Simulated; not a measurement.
# PdMn, a composed functional: a self-consistent calculation at fixed positions

Program: an electronic-structure code (development build), plane waves with its own PAW datasets. The cell is a known structure type with other elements put in, at an estimated volume. It was generated, and needn't be a real material.

## Input

Lengths are in Å, energies in eV and positions fractional. Keys for the starting density, mixing and convergence are left out.

```yaml
crystal:
  lattice:
    - [2.943936, 0.0, 0.0]
    - [0.0, 2.943936, 0.0]
    - [0.0, 0.0, 2.943936]
  atoms:
    - { symbol: Pd, position: [0.0, 0.0, 0.0] }
    - { symbol: Mn, position: [0.5, 0.5, 0.5] }
kpoints:
  mp_grid: { grid: [4, 4, 4], shift: [0, 0, 0] }
magnetization:
  spin_polarized: false
scf:
  occupations: { method: gaussian, width: 0.0722 }
hamiltonian:
  pseudopotentials: { kind: paw }
  xc:
    exchange: pbe
    correlation: pbe
    exx: [{ coeff: 0.382, omega: 1.125 }, { coeff: 0.059 }]
basis:
  ecutwfc: 420
```

## Result

The hybrid ran on the mesh above. Its free energy and density were then corrected to a 6×6×6 mesh, by adding the change that a PBE run showed between the two meshes.

- Free energy: -10871.3837 eV per cell, -5435.6919 eV per atom (its zero depends on the PAW datasets)
- Valence electrons: 33
- k-points at the start of the run: 10
- Spin: not polarised

Electrons near each atom are the smooth valence density's integral over a sphere (radii in Å: Pd 1.40, Mn 1.40). The spheres may overlap, only waves up to 11 Å⁻¹ are summed, and the values aren't ionic charges.

| Atom | Electrons |
|---|---|
| Pd 1 | 17.71 |
| Mn 2 | 14.74 |

Long-wave Fourier components of the smooth valence density, as its integral over the cell times exp(-iG·r), in electrons:

| h k l | d, Å | Re | Im |
|---|---|---|---|
| 0 0 1 | 2.944 | 1.21 | 0.00 |
| 0 1 0 | 2.944 | 1.21 | 0.00 |
| 1 0 0 | 2.944 | 1.21 | 0.00 |
| 0 1 1 | 2.082 | 15.6 | 0.00 |
| 0 1 -1 | 2.082 | 15.6 | 0.00 |
| 1 0 1 | 2.082 | 15.6 | 0.00 |
| 1 0 -1 | 2.082 | 15.6 | 0.00 |
| 1 1 0 | 2.082 | 15.6 | 0.00 |
| 1 -1 0 | 2.082 | 15.6 | 0.00 |
| 1 1 1 | 1.700 | -0.61 | 0.00 |
| 1 1 -1 | 1.700 | -0.61 | 0.00 |
| 1 -1 1 | 1.700 | -0.61 | 0.00 |
| 1 -1 -1 | 1.700 | -0.61 | 0.00 |
| 0 0 2 | 1.472 | 9.13 | 0.00 |

A later search on this cell and these settings reached a state 85 meV per atom lower, so the state above isn't the ground state.
